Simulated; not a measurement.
# I2Te2Zr2, r2SCAN: a self-consistent calculation at fixed positions

Program: an electronic-structure code (development build), plane waves with its own PAW datasets. The cell is a known structure type with other elements put in, at an estimated volume. It was generated, and needn't be a real material.

## Input

Lengths are in Å, energies in eV and positions fractional. Keys for the starting density, mixing and convergence are left out.

```yaml
crystal:
  lattice:
    - [4.31587, 0.0, 0.0]
    - [0.0, 4.31587, 0.0]
    - [0.0, 0.0, 9.599629]
  atoms:
    - { symbol: I, position: [0.0, 0.0, 0.0] }
    - { symbol: I, position: [0.5, 0.5, 0.0] }
    - { symbol: Te, position: [0.0, 0.5, 0.628] }
    - { symbol: Te, position: [0.5, 0.0, 0.372] }
    - { symbol: Zr, position: [0.0, 0.5, 0.249] }
    - { symbol: Zr, position: [0.5, 0.0, 0.751] }
kpoints:
  mp_grid: { grid: [4, 4, 2], shift: [0.5, 0.5, 0.5] }
magnetization:
  spin_polarized: false
scf:
  occupations: { method: fermi_dirac }
  lower_state_search: "off"
hamiltonian:
  pseudopotentials: { kind: paw }
  xc: r2scan
basis:
  ecutwfc: 500
```

## Result

- Free energy: -37436.0598 eV per cell, -6239.3433 eV per atom (its zero depends on the PAW datasets)
- Energy extrapolated to zero smearing: -37435.9599 eV per cell
- Valence electrons: 90
- k-points at the start of the run: 3
- Spin: not polarised

Electrons near each atom are the smooth valence density's integral over a sphere (radii in Å: I 1.40, Te 1.40, Zr 1.40). The spheres may overlap, only waves up to 11 Å⁻¹ are summed, and the values aren't ionic charges.

| Atom | Electrons |
|---|---|
| I 1 | 15.23 |
| I 2 | 15.23 |
| Te 3 | 14.06 |
| Te 4 | 14.06 |
| Zr 5 | 9.70 |
| Zr 6 | 9.70 |

Long-wave Fourier components of the smooth valence density, as its integral over the cell times exp(-iG·r), in electrons:

| h k l | d, Å | Re | Im |
|---|---|---|---|
| 0 0 1 | 9.600 | 11.2 | 0.00 |
| 0 0 2 | 4.800 | 8.86 | 0.00 |
| 0 1 1 | 3.936 | 0.00 | -1.50 |
| 0 1 -1 | 3.936 | 0.00 | 1.50 |
| 1 0 1 | 3.936 | 0.00 | 1.50 |
| 1 0 -1 | 3.936 | 0.00 | -1.50 |
| 0 1 2 | 3.209 | 0.00 | 20.1 |
| 0 1 -2 | 3.209 | 0.00 | -20.1 |
| 1 0 2 | 3.209 | 0.00 | -20.1 |
| 1 0 -2 | 3.209 | 0.00 | 20.1 |
| 0 0 3 | 3.200 | 35.9 | 0.00 |
| 1 1 0 | 3.052 | -10.4 | 0.00 |
| 1 -1 0 | 3.052 | -10.4 | 0.00 |
| 1 1 1 | 2.908 | 32.2 | 0.00 |

This state isn't known to be the ground state.
